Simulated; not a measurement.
# Be2Br2Pt2, r2SCAN: a self-consistent calculation at fixed positions

Program: an electronic-structure code (development build), plane waves with its own PAW datasets. The cell is a known structure type with other elements put in, at an estimated volume. It was generated, and needn't be a real material.

## Input

Lengths are in Å, energies in eV and positions fractional. Keys for the starting density, mixing and convergence are left out.

```yaml
crystal:
  lattice:
    - [3.774369, 0.0, 0.0]
    - [0.0, 3.774369, 0.0]
    - [0.0, 0.0, 7.245423]
  atoms:
    - { symbol: Be, position: [0.0, 0.5, 0.1789] }
    - { symbol: Be, position: [0.5, 0.0, 0.8211] }
    - { symbol: Br, position: [0.0, 0.5, 0.6183] }
    - { symbol: Br, position: [0.5, 0.0, 0.3817] }
    - { symbol: Pt, position: [0.0, 0.0, 0.0] }
    - { symbol: Pt, position: [0.5, 0.5, 0.0] }
kpoints:
  mp_grid: { grid: [5, 5, 3], shift: [0.5, 0.5, 0.0] }
magnetization:
  spin_polarized: false
scf:
  occupations: { method: fermi_dirac, width: 0.0235 }
  lower_state_search: "off"
hamiltonian:
  pseudopotentials: { kind: paw }
  xc: r2scan
basis:
  ecutwfc: 500
```

## Result

- Free energy: -30846.5575 eV per cell, -5141.0929 eV per atom (its zero depends on the PAW datasets)
- Energy extrapolated to zero smearing: -30846.5548 eV per cell
- Valence electrons: 54
- k-points at the start of the run: 12
- Spin: not polarised

Electrons near each atom are the smooth valence density's integral over a sphere (radii in Å: Be 1.31, Br 1.40, Pt 1.40). The spheres may overlap, only waves up to 11 Å⁻¹ are summed, and the values aren't ionic charges.

| Atom | Electrons |
|---|---|
| Be 1 | 2.07 |
| Be 2 | 2.07 |
| Br 3 | 6.01 |
| Br 4 | 6.01 |
| Pt 5 | 17.28 |
| Pt 6 | 17.28 |

Long-wave Fourier components of the smooth valence density, as its integral over the cell times exp(-iG·r), in electrons:

| h k l | d, Å | Re | Im |
|---|---|---|---|
| 0 0 1 | 7.245 | 25.3 | 0.00 |
| 0 0 2 | 3.623 | 25.1 | 0.00 |
| 0 1 1 | 3.347 | 0.00 | -3.64 |
| 0 1 -1 | 3.347 | 0.00 | 3.64 |
| 1 0 1 | 3.347 | 0.00 | 3.64 |
| 1 0 -1 | 3.347 | 0.00 | -3.64 |
| 1 1 0 | 2.669 | 14.4 | 0.00 |
| 1 -1 0 | 2.669 | 14.4 | 0.00 |
| 0 1 2 | 2.614 | 0.00 | 4.98 |
| 0 1 -2 | 2.614 | 0.00 | -4.98 |
| 1 0 2 | 2.614 | 0.00 | -4.98 |
| 1 0 -2 | 2.614 | 0.00 | 4.98 |
| 1 1 1 | 2.504 | 20.3 | 0.00 |
| 1 1 -1 | 2.504 | 20.3 | 0.00 |

This state isn't known to be the ground state.
